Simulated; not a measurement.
# Ru2Te4, PBE: a self-consistent calculation at fixed positions

Program: an electronic-structure code (development build), plane waves with its own PAW datasets. The cell is strained, with displaced atoms. It was generated, and needn't be a real material.

## Input

Lengths are in Å, energies in eV and positions fractional. Keys for the starting density, mixing and convergence are left out.

```yaml
crystal:
  lattice:
    - [5.181426, -0.087191, -0.012042]
    - [-0.105527, 6.319486, -0.027709]
    - [-0.00913, -0.017358, 3.974461]
  atoms:
    - { symbol: Ru, position: [0.987162, 0.998392, 0.981571] }
    - { symbol: Ru, position: [0.495481, 0.500656, 0.478016] }
    - { symbol: Te, position: [0.198594, 0.346864, 0.987647] }
    - { symbol: Te, position: [0.780592, 0.605923, 0.026442] }
    - { symbol: Te, position: [0.734945, 0.128272, 0.512131] }
    - { symbol: Te, position: [0.263793, 0.86682, 0.526982] }
kpoints:
  mp_grid: { grid: [4, 3, 5], shift: [0.0, 0.0, 0.0] }
magnetization:
  spin_polarized: false
scf:
  occupations: { method: cold, width: 0.1751 }
  lower_state_search: "off"
hamiltonian:
  pseudopotentials: { kind: paw }
  xc: pbe
basis:
  ecutwfc: 420
```

## Result

- Free energy: -39677.7446 eV per cell, -6612.9574 eV per atom (its zero depends on the PAW datasets)
- Energy extrapolated to zero smearing: -39677.7446 eV per cell
- Valence electrons: 96
- k-points at the start of the run: 31
- Spin: not polarised

Electrons near each atom are the smooth valence density's integral over a sphere (radii in Å: Ru 1.40, Te 1.40). The spheres may overlap, only waves up to 11 Å⁻¹ are summed, and the values aren't ionic charges.

| Atom | Electrons |
|---|---|
| Ru 1 | 15.68 |
| Ru 2 | 15.43 |
| Te 3 | 14.34 |
| Te 4 | 14.33 |
| Te 5 | 14.31 |
| Te 6 | 14.27 |

Long-wave Fourier components of the smooth valence density, as its integral over the cell times exp(-iG·r), in electrons:

| h k l | d, Å | Re | Im |
|---|---|---|---|
| 0 1 0 | 6.317 | 0.05 | -2.29 |
| 1 0 0 | 5.179 | 4.18 | 1.12 |
| 1 -1 0 | 4.073 | 18.0 | 0.45 |
| 0 0 1 | 3.974 | 0.04 | 1.52 |
| 1 1 0 | 3.941 | 19.3 | -2.60 |
| 0 1 -1 | 3.377 | -7.42 | -7.55 |
| 0 1 1 | 3.350 | -5.47 | 3.08 |
| 1 0 -1 | 3.160 | 23.8 | -1.15 |
| 0 2 0 | 3.158 | 17.9 | -0.28 |
| 1 0 1 | 3.146 | 29.8 | 3.54 |
| 1 -1 1 | 2.847 | 21.9 | -2.70 |
| 1 -1 -1 | 2.842 | 24.7 | 1.64 |
| 1 1 -1 | 2.811 | -26.0 | -4.61 |
| 1 1 1 | 2.785 | -27.0 | -1.23 |

This state isn't known to be the ground state.
